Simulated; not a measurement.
# P6Na18, r2SCAN: a self-consistent calculation at fixed positions

Program: an electronic-structure code (development build), plane waves with its own PAW datasets. The cell is a slab in vacuum. It was generated, and needn't be a real material.

## Input

Lengths are in Å, energies in eV and positions fractional. Keys for the starting density, mixing and convergence are left out.

```yaml
crystal:
  lattice:
    - [4.911735, 0.0, 0.0]
    - [-0.209769, -8.863478, 0.0]
    - [0.0, 0.0, 28.89472576]
  atoms:
    - { symbol: P, position: [0.109277, 0.248803, 0.34861775] }
    - { symbol: P, position: [0.660982, 0.292894, 0.49503383] }
    - { symbol: P, position: [0.15898, 0.270284, 0.65210057] }
    - { symbol: P, position: [0.591427, 0.740888, 0.30099149] }
    - { symbol: P, position: [0.112924, 0.756353, 0.44855486] }
    - { symbol: P, position: [0.614767, 0.791126, 0.6032285] }
    - { symbol: Na, position: [0.594848, 0.267493, 0.38980396] }
    - { symbol: Na, position: [0.190185, 0.242557, 0.5481809] }
    - { symbol: Na, position: [0.668651, 0.254556, 0.70582867] }
    - { symbol: Na, position: [0.540913, 0.753685, 0.40095187] }
    - { symbol: Na, position: [0.140024, 0.735407, 0.54091238] }
    - { symbol: Na, position: [0.655713, 0.781375, 0.69250796] }
    - { symbol: Na, position: [0.118725, 0.589141, 0.34745261] }
    - { symbol: Na, position: [0.644944, 0.581072, 0.50514459] }
    - { symbol: Na, position: [0.153155, 0.596629, 0.64668758] }
    - { symbol: Na, position: [0.589945, 0.123128, 0.29417133] }
    - { symbol: Na, position: [0.099413, 0.088198, 0.44059051] }
    - { symbol: Na, position: [0.651894, 0.113735, 0.59519667] }
    - { symbol: Na, position: [0.113279, 0.926538, 0.3433599] }
    - { symbol: Na, position: [0.634609, 0.931114, 0.50754623] }
    - { symbol: Na, position: [0.169657, 0.944767, 0.65527638] }
    - { symbol: Na, position: [0.593543, 0.40364, 0.30767046] }
    - { symbol: Na, position: [0.096767, 0.398421, 0.44901874] }
    - { symbol: Na, position: [0.63256, 0.420107, 0.60116275] }
kpoints:
  mp_grid: { grid: [4, 2, 1], shift: [0.0, 0.5, 0.0] }
magnetization:
  spin_polarized: false
scf:
  occupations: { method: fermi_dirac, width: 0.0154 }
  lower_state_search: "off"
hamiltonian:
  pseudopotentials: { kind: paw }
  xc: r2scan
efield:
  axis: 3
  dipole_correction: true
basis:
  ecutwfc: 500
```

## Result

- Free energy: -31355.2897 eV per cell, -1306.4704 eV per atom (its zero depends on the PAW datasets)
- Energy extrapolated to zero smearing: -31355.2800 eV per cell
- Valence electrons: 192
- k-points at the start of the run: 4
- Spin: not polarised

Electrons near each atom are the smooth valence density's integral over a sphere (radii in Å: P 1.39, Na 1.40). The spheres may overlap, only waves up to 11 Å⁻¹ are summed, and the values aren't ionic charges.

| Atom | Electrons |
|---|---|
| P 1 | 4.36 |
| P 2 | 4.35 |
| P 3 | 4.27 |
| P 4 | 4.10 |
| P 5 | 4.32 |
| P 6 | 4.31 |
| Na 7 | 8.38 |
| Na 8 | 8.32 |
| Na 9 | 8.21 |
| Na 10 | 8.39 |
| Na 11 | 8.33 |
| Na 12 | 8.31 |
| Na 13 | 8.27 |
| Na 14 | 8.34 |
| Na 15 | 8.26 |
| Na 16 | 8.20 |
| Na 17 | 8.27 |
| Na 18 | 8.28 |
| Na 19 | 8.26 |
| Na 20 | 8.24 |
| Na 21 | 8.27 |
| Na 22 | 8.28 |
| Na 23 | 8.32 |
| Na 24 | 8.26 |

Long-wave Fourier components of the smooth valence density, as its integral over the cell times exp(-iG·r), in electrons:

| h k l | d, Å | Re | Im |
|---|---|---|---|
| 0 0 1 | 28.895 | -133 | -4.72 |
| 0 0 2 | 14.447 | 19.1 | 2.12 |
| 0 0 3 | 9.632 | 42.6 | 4.57 |
| 0 1 0 | 8.864 | -0.25 | -6.10 |
| 0 1 1 | 8.474 | -2.46 | 4.94 |
| 0 1 -1 | 8.474 | 5.58 | 0.28 |
| 0 1 2 | 7.555 | 0.06 | 0.11 |
| 0 1 -2 | 7.555 | -6.19 | 4.77 |
| 0 0 4 | 7.224 | -20.7 | -6.35 |
| 0 1 3 | 6.522 | 3.69 | -2.13 |
| 0 1 -3 | 6.522 | -0.50 | -1.39 |
| 0 0 5 | 5.779 | -22.8 | 1.23 |
| 0 1 4 | 5.600 | -3.87 | 2.29 |
| 0 1 -4 | 5.600 | 6.30 | -3.93 |

This state isn't known to be the ground state.
